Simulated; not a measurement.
# Cr2Cu2S4, PBE: a self-consistent calculation at fixed positions

Program: an electronic-structure code (development build), plane waves with its own PAW datasets. The cell is a known structure type with other elements put in, at an estimated volume. It was generated, and needn't be a real material.

## Input

Lengths are in Å, energies in eV and positions fractional. Keys for the starting density, mixing and convergence are left out.

```yaml
crystal:
  lattice:
    - [0.0, 5.14316669, 0.0]
    - [5.14316669, 0.0, 0.0]
    - [2.57158334, 2.57158334, -5.03711755]
  atoms:
    - { symbol: Cr, position: [0.0, 0.0, 0.0], spin: 3, spin_axis: [-0.32614, 0.9129, -0.24545] }
    - { symbol: Cr, position: [0.75, 0.25, 0.5], spin: 3, spin_axis: [0.66392, 0.5018, -0.55445] }
    - { symbol: Cu, position: [0.5, 0.5, 0.0], spin: 1, spin_axis: [0.22635, 0.14457, -0.96326] }
    - { symbol: Cu, position: [0.25, 0.75, 0.5], spin: 1, spin_axis: [0.16805, 0.47746, -0.86243] }
    - { symbol: S, position: [0.375, 0.37885, 0.75] }
    - { symbol: S, position: [0.62115, 0.125, 0.25] }
    - { symbol: S, position: [0.875, 0.87115, 0.75] }
    - { symbol: S, position: [0.12885, 0.625, 0.25] }
kpoints:
  mp_grid: { grid: [4, 4, 4], shift: [0.0, 0.0, 0.5] }
magnetization:
  noncollinear: true
  spin_orbit: false
scf:
  occupations: { method: fermi_dirac, width: 0.1378 }
hamiltonian:
  pseudopotentials: { kind: paw }
  xc: pbe
basis:
  ecutwfc: 420
```

## Result

- Free energy: -23617.0220 eV per cell, -2952.1277 eV per atom (its zero depends on the PAW datasets)
- Energy extrapolated to zero smearing: -23616.8971 eV per cell
- Valence electrons: 90
- k-points at the start of the run: 64 (the crystal's symmetry wasn't imposed)
- Spin: spinor wavefunctions
- Total spin moment of the cell: about (1.2, 5.0, -2.8) μB

Electrons near each atom are the smooth valence density's integral over a sphere (radii in Å: Cr 1.40, Cu 1.40, S 1.32). The spheres may overlap, only waves up to 11 Å⁻¹ are summed, and the values aren't ionic charges. The spin moments are the program's own, under a smooth weight round each atom that overlaps its neighbours', so an atom can show some of a neighbour's spin and they needn't add up to the total.

| Atom | Electrons | Spin moment (x, y, z), μB |
|---|---|---|
| Cr 1 | 13.73 | 0.51, 2.12, -1.17 |
| Cr 2 | 13.73 | 0.51, 2.12, -1.17 |
| Cu 3 | 19.08 | 0.00, 0.00, 0.00 |
| Cu 4 | 19.08 | 0.00, 0.00, 0.00 |
| S 5 | 5.72 | 0.01, 0.06, -0.03 |
| S 6 | 5.72 | 0.01, 0.06, -0.03 |
| S 7 | 5.72 | 0.01, 0.06, -0.03 |
| S 8 | 5.72 | 0.01, 0.06, -0.03 |

Long-wave Fourier components of the smooth valence density, as the integral over the cell of the density times exp(-iG·r), in electrons:

| h k l | d, Å | Re | Im |
|---|---|---|---|
| 0 1 0 | 4.581 | -5.37 | 5.37 |
| 1 0 0 | 4.581 | -5.37 | -5.37 |
| 0 1 1 | 4.581 | -5.37 | -5.37 |
| 1 0 1 | 4.581 | -5.37 | 5.37 |
| 1 1 0 | 2.949 | 47.3 | 10.2 |
| 1 -1 1 | 2.949 | 47.3 | 10.2 |
| 1 -1 -1 | 2.949 | 47.3 | -10.2 |
| 1 1 2 | 2.949 | 47.3 | -10.2 |
| 0 1 -1 | 2.812 | -5.09 | -5.09 |
| 1 0 -1 | 2.812 | -5.09 | 5.09 |
| 0 1 2 | 2.812 | -5.09 | 5.09 |
| 1 0 2 | 2.812 | -5.09 | -5.09 |
| 0 2 1 | 2.572 | 36.0 | 0.00 |
| 2 0 1 | 2.572 | 36.0 | 0.00 |

This state isn't known to be the ground state.
